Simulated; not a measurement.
# O6Li7Sb, r2SCAN: a self-consistent calculation at fixed positions

Program: an electronic-structure code (development build), plane waves with its own PAW datasets. The cell is a slab in vacuum. It was generated, and needn't be a real material.

## Input

Lengths are in Å, energies in eV and positions fractional. Keys for the starting density, mixing and convergence are left out.

```yaml
crystal:
  lattice:
    - [5.586472, 0.0, 0.0]
    - [-2.840427, 4.747335, 0.0]
    - [0.0, 0.0, 21.6073867]
  atoms:
    - { symbol: O, position: [0.204403, 0.119695, 0.50762644] }
    - { symbol: O, position: [0.861202, 0.382407, 0.50723547] }
    - { symbol: O, position: [0.605031, 0.775924, 0.50802155] }
    - { symbol: Li, position: [0.224823, 0.459373, 0.52680062] }
    - { symbol: Li, position: [0.534736, 0.06069, 0.53029209] }
    - { symbol: Li, position: [0.916054, 0.750144, 0.52690394] }
    - { symbol: O, position: [0.87327, 0.779358, 0.3940965] }
    - { symbol: O, position: [0.220508, 0.388615, 0.3943544] }
    - { symbol: O, position: [0.612803, 0.120513, 0.39338399] }
    - { symbol: Li, position: [0.183923, 0.087257, 0.60581588] }
    - { symbol: Li, position: [0.88091, 0.407334, 0.6048711] }
    - { symbol: Li, position: [0.579739, 0.785303, 0.60661601] }
    - { symbol: Li, position: [0.564027, 0.427999, 0.45234312] }
    - { symbol: Sb, position: [0.90325, 0.088955, 0.45270929] }
kpoints:
  mp_grid: { grid: [4, 4, 1], shift: [0.5, 0.0, 0.0] }
magnetization:
  spin_polarized: false
scf:
  occupations: { method: gaussian, width: 0.0302 }
  lower_state_search: "off"
hamiltonian:
  pseudopotentials: { kind: paw }
  xc: r2scan
efield:
  axis: 3
  dipole_correction: true
basis:
  ecutwfc: 500
```

## Result

- Free energy: -11340.4316 eV per cell, -810.0308 eV per atom (its zero depends on the PAW datasets)
- Energy extrapolated to zero smearing: -11340.4289 eV per cell
- Valence electrons: 72
- k-points at the start of the run: 8
- Spin: not polarised

Electrons near each atom are the smooth valence density's integral over a sphere (radii in Å: O 0.95, Li 1.40, Sb 1.40). The spheres may overlap, only waves up to 11 Å⁻¹ are summed, and the values aren't ionic charges.

| Atom | Electrons |
|---|---|
| O 1 | 5.76 |
| O 2 | 5.73 |
| O 3 | 5.75 |
| Li 4 | 3.83 |
| Li 5 | 3.79 |
| Li 6 | 3.93 |
| O 7 | 5.38 |
| O 8 | 5.35 |
| O 9 | 5.32 |
| Li 10 | 2.60 |
| Li 11 | 2.63 |
| Li 12 | 2.60 |
| Li 13 | 3.00 |
| Sb 14 | 13.48 |

Long-wave Fourier components of the smooth valence density, as its integral over the cell times exp(-iG·r), in electrons:

| h k l | d, Å | Re | Im |
|---|---|---|---|
| 0 0 1 | 21.607 | -64.5 | -8.61 |
| 0 0 2 | 10.804 | 45.6 | 14.1 |
| 0 0 3 | 7.202 | -23.5 | -14.4 |
| 0 0 4 | 5.402 | 6.53 | 9.71 |
| 1 -1 0 | 4.836 | 8.96 | 12.0 |
| 1 0 0 | 4.794 | 9.47 | 11.7 |
| 0 1 0 | 4.747 | 9.71 | -10.2 |
| 1 -1 1 | 4.719 | -5.20 | -13.9 |
| 1 -1 -1 | 4.719 | -11.3 | -8.37 |
| 1 0 1 | 4.680 | -5.73 | -12.9 |
| 1 0 -1 | 4.680 | -11.9 | -8.58 |
| 0 1 1 | 4.637 | -12.1 | 7.16 |
| 0 1 -1 | 4.637 | -5.83 | 11.7 |
| 1 -1 2 | 4.414 | 0.90 | 13.6 |

This state isn't known to be the ground state.
